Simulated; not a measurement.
# Pd10In6, revPBE: a self-consistent calculation at fixed positions

Program: an electronic-structure code (development build), plane waves with its own PAW datasets. The cell matches entry 1539292 of the Crystallography Open Database, at 1.033 times its volume per atom.

## Input

Lengths are in Å, energies in eV and positions fractional. Keys for the starting density, mixing and convergence are left out.

```yaml
crystal:
  lattice:
    - [11.13838611, 0.0, 0.0]
    - [0.0, 5.66015991, 0.0]
    - [0.0, 0.0, 4.2845389]
  atoms:
    - { symbol: Pd, position: [0.23, 0.09, 0.0] }
    - { symbol: Pd, position: [0.77, 0.91, 0.0] }
    - { symbol: Pd, position: [0.73, 0.41, 0.0] }
    - { symbol: Pd, position: [0.27, 0.59, 0.0] }
    - { symbol: In, position: [0.15, 0.34, 0.5] }
    - { symbol: In, position: [0.85, 0.66, 0.5] }
    - { symbol: In, position: [0.65, 0.16, 0.5] }
    - { symbol: In, position: [0.35, 0.84, 0.5] }
    - { symbol: Pd, position: [0.0, 0.5, 0.0] }
    - { symbol: Pd, position: [0.5, 0.0, 0.0] }
    - { symbol: Pd, position: [0.39, 0.32, 0.5] }
    - { symbol: Pd, position: [0.61, 0.68, 0.5] }
    - { symbol: Pd, position: [0.89, 0.18, 0.5] }
    - { symbol: Pd, position: [0.11, 0.82, 0.5] }
    - { symbol: In, position: [0.0, 0.0, 0.0] }
    - { symbol: In, position: [0.5, 0.5, 0.0] }
kpoints:
  mp_grid: { grid: [2, 3, 4], shift: [0.0, 0.0, 0.0] }
magnetization:
  spin_polarized: false
scf:
  occupations: { method: fermi_dirac, width: 0.0519 }
  lower_state_search: "off"
hamiltonian:
  pseudopotentials: { kind: paw }
  xc: revpbe
basis:
  ecutwfc: 420
```

## Result

- Free energy: -103413.7739 eV per cell, -6463.3609 eV per atom (its zero depends on the PAW datasets)
- Energy extrapolated to zero smearing: -103413.7355 eV per cell
- Valence electrons: 258
- k-points at the start of the run: 12
- Spin: not polarised

Electrons near each atom are the smooth valence density's integral over a sphere (radii in Å: Pd 1.40, In 1.40). The spheres may overlap, only waves up to 11 Å⁻¹ are summed, and the values aren't ionic charges.

| Atom | Electrons |
|---|---|
| Pd 1 | 17.35 |
| Pd 2 | 17.35 |
| Pd 3 | 17.35 |
| Pd 4 | 17.35 |
| In 5 | 11.59 |
| In 6 | 11.59 |
| In 7 | 11.59 |
| In 8 | 11.59 |
| Pd 9 | 17.24 |
| Pd 10 | 17.24 |
| Pd 11 | 17.35 |
| Pd 12 | 17.35 |
| Pd 13 | 17.35 |
| Pd 14 | 17.35 |
| In 15 | 11.75 |
| In 16 | 11.75 |

Long-wave Fourier components of the smooth valence density, as its integral over the cell times exp(-iG·r), in electrons:

| h k l | d, Å | Re | Im |
|---|---|---|---|
| 2 0 0 | 5.569 | -9.46 | 0.00 |
| 1 1 0 | 5.046 | 3.68 | 0.00 |
| 1 -1 0 | 5.046 | 3.68 | 0.00 |
| 0 0 1 | 4.285 | 9.64 | 0.00 |
| 2 1 0 | 3.970 | 12.4 | 0.00 |
| 2 -1 0 | 3.970 | -12.4 | 0.00 |
| 2 0 1 | 3.396 | -6.45 | 0.00 |
| 2 0 -1 | 3.396 | -6.45 | 0.00 |
| 1 1 1 | 3.266 | -9.48 | 0.00 |
| 1 1 -1 | 3.266 | -9.48 | 0.00 |
| 1 -1 1 | 3.266 | -9.48 | 0.00 |
| 1 -1 -1 | 3.266 | -9.48 | 0.00 |
| 3 1 0 | 3.104 | -17.4 | 0.00 |
| 3 -1 0 | 3.104 | -17.4 | 0.00 |

This state isn't known to be the ground state.
